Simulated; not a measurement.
# Rb4H4, a composed functional: a self-consistent calculation at fixed positions

Program: an electronic-structure code (development build), plane waves with its own PAW datasets. The cell is strained, with displaced atoms. It was generated, and needn't be a real material.

## Input

Lengths are in Å, energies in eV and positions fractional. Keys for the starting density, mixing and convergence are left out.

```yaml
crystal:
  lattice:
    - [-2.968243, 5.944065, 3.118547]
    - [2.877739, -2.886409, 5.975344]
    - [3.032463, 3.011541, -0.014796]
  atoms:
    - { symbol: Rb, position: [0.998658, 0.99972, 0.000993] }
    - { symbol: Rb, position: [0.993855, 0.498179, 0.51356] }
    - { symbol: Rb, position: [0.499059, 0.749726, 0.770027] }
    - { symbol: Rb, position: [0.506838, 0.241771, 0.242138] }
    - { symbol: H, position: [0.252279, 0.369805, 0.860356] }
    - { symbol: H, position: [0.250592, 0.876303, 0.36973] }
    - { symbol: H, position: [0.748879, 0.121093, 0.619662] }
    - { symbol: H, position: [0.749613, 0.635897, 0.14047] }
kpoints:
  mp_grid: { grid: [3, 3, 5], shift: [0.0, 0.5, 0.0] }
magnetization:
  spin_polarized: false
scf:
  occupations: { method: fermi_dirac, width: 0.1258 }
  lower_state_search: "off"
hamiltonian:
  pseudopotentials: { kind: paw }
  xc:
    exchange: { pbe: { weight: 1.0, kappa: 0.847, mu: 0.1337 } }
    correlation: lda
basis:
  ecutwfc: 420
```

## Result

- Free energy: -13101.8119 eV per cell, -1637.7265 eV per atom (its zero depends on the PAW datasets)
- Energy extrapolated to zero smearing: -13101.8119 eV per cell
- Valence electrons: 40
- k-points at the start of the run: 23
- Spin: not polarised

Electrons near each atom are the smooth valence density's integral over a sphere (radii in Å: Rb 1.40, H 0.66). The spheres may overlap, only waves up to 11 Å⁻¹ are summed, and the values aren't ionic charges.

| Atom | Electrons |
|---|---|
| Rb 1 | 7.46 |
| Rb 2 | 7.46 |
| Rb 3 | 7.46 |
| Rb 4 | 7.46 |
| H 5 | 0.61 |
| H 6 | 0.62 |
| H 7 | 0.62 |
| H 8 | 0.62 |

Long-wave Fourier components of the smooth valence density, as its integral over the cell times exp(-iG·r), in electrons:

| h k l | d, Å | Re | Im |
|---|---|---|---|
| 0 1 0 | 7.164 | 0.49 | -0.02 |
| 1 0 0 | 6.973 | -0.03 | 0.62 |
| 1 -1 0 | 5.383 | -0.54 | -0.07 |
| 1 1 0 | 4.684 | -0.09 | -0.20 |
| 0 0 1 | 4.097 | 0.86 | 0.36 |
| 1 0 1 | 4.075 | -0.57 | 0.25 |
| 0 1 1 | 3.616 | 0.31 | -0.29 |
| 1 -1 1 | 3.610 | -0.06 | 0.55 |
| 0 2 0 | 3.582 | -0.11 | -0.41 |
| 0 1 -1 | 3.500 | 15.9 | 1.24 |
| 2 0 0 | 3.487 | 15.9 | 0.12 |
| 1 1 1 | 3.478 | 15.8 | -0.48 |
| 1 -2 0 | 3.382 | 15.4 | -0.62 |
| 2 -1 0 | 3.321 | 0.61 | -0.27 |

This state isn't known to be the ground state.
